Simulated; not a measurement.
# Cl4N4Ti4, r2SCAN: a self-consistent calculation at fixed positions

Program: an electronic-structure code (development build), plane waves with its own PAW datasets. The cell is a slab in vacuum. It was generated, and needn't be a real material.

## Input

Lengths are in Å, energies in eV and positions fractional. Keys for the starting density, mixing and convergence are left out.

```yaml
crystal:
  lattice:
    - [3.135068, 0.0, 0.0]
    - [-0.041757, -3.983316, 0.0]
    - [0.0, 0.0, 29.85137025]
  atoms:
    - { symbol: Cl, position: [0.937549, 0.002722, 0.39313248] }
    - { symbol: Cl, position: [0.966252, 0.021371, 0.6293527] }
    - { symbol: Cl, position: [0.52095, 0.541044, 0.46828342] }
    - { symbol: Cl, position: [0.431959, 0.55907, 0.71525595] }
    - { symbol: "N", position: [0.944742, 0.932933, 0.29013262] }
    - { symbol: "N", position: [0.999974, 0.98301, 0.53681347] }
    - { symbol: "N", position: [0.497286, 0.477476, 0.31566493] }
    - { symbol: "N", position: [0.491182, 0.518953, 0.56468721] }
    - { symbol: Ti, position: [0.477788, 0.001943, 0.33107085] }
    - { symbol: Ti, position: [0.48985, 0.002461, 0.57008198] }
    - { symbol: Ti, position: [0.973933, 0.493117, 0.28474405] }
    - { symbol: Ti, position: [0.949901, 0.445637, 0.53342145] }
kpoints:
  mp_grid: { grid: [6, 5, 1], shift: [0.0, 0.5, 0.0] }
magnetization:
  spin_polarized: false
scf:
  occupations: { method: fermi_dirac, width: 0.0129 }
  lower_state_search: "off"
hamiltonian:
  pseudopotentials: { kind: paw }
  xc: r2scan
efield:
  axis: 3
  dipole_correction: true
basis:
  ecutwfc: 500
```

## Result

- Free energy: -15904.6522 eV per cell, -1325.3877 eV per atom (its zero depends on the PAW datasets)
- Energy extrapolated to zero smearing: -15904.6474 eV per cell
- Valence electrons: 96
- k-points at the start of the run: 16
- Spin: not polarised

Electrons near each atom are the smooth valence density's integral over a sphere (radii in Å: Cl 1.28, N 1.02, Ti 1.40). The spheres may overlap, only waves up to 11 Å⁻¹ are summed, and the values aren't ionic charges.

| Atom | Electrons |
|---|---|
| Cl 1 | 6.26 |
| Cl 2 | 6.29 |
| Cl 3 | 6.27 |
| Cl 4 | 5.85 |
| N 5 | 5.15 |
| N 6 | 5.24 |
| N 7 | 5.25 |
| N 8 | 5.26 |
| Ti 9 | 11.63 |
| Ti 10 | 12.31 |
| Ti 11 | 12.43 |
| Ti 12 | 12.38 |

Long-wave Fourier components of the smooth valence density, as its integral over the cell times exp(-iG·r), in electrons:

| h k l | d, Å | Re | Im |
|---|---|---|---|
| 0 0 1 | 29.851 | -62.0 | -14.6 |
| 0 0 2 | 14.926 | 2.81 | 1.01 |
| 0 0 3 | 9.950 | 15.2 | 29.1 |
| 0 0 4 | 7.463 | 8.56 | -41.0 |
| 0 0 5 | 5.970 | -21.3 | 24.2 |
| 0 0 6 | 4.975 | 0.41 | -2.40 |
| 0 0 7 | 4.264 | 22.9 | -0.85 |
| 0 1 0 | 3.983 | 0.76 | 0.66 |
| 0 1 1 | 3.948 | -3.07 | 0.36 |
| 0 1 -1 | 3.948 | -3.17 | 1.66 |
| 0 1 2 | 3.849 | 0.83 | -2.83 |
| 0 1 -2 | 3.849 | 3.16 | -3.29 |
| 0 0 8 | 3.731 | -19.8 | -9.00 |
| 0 1 3 | 3.698 | 13.4 | 3.61 |

This state isn't known to be the ground state.
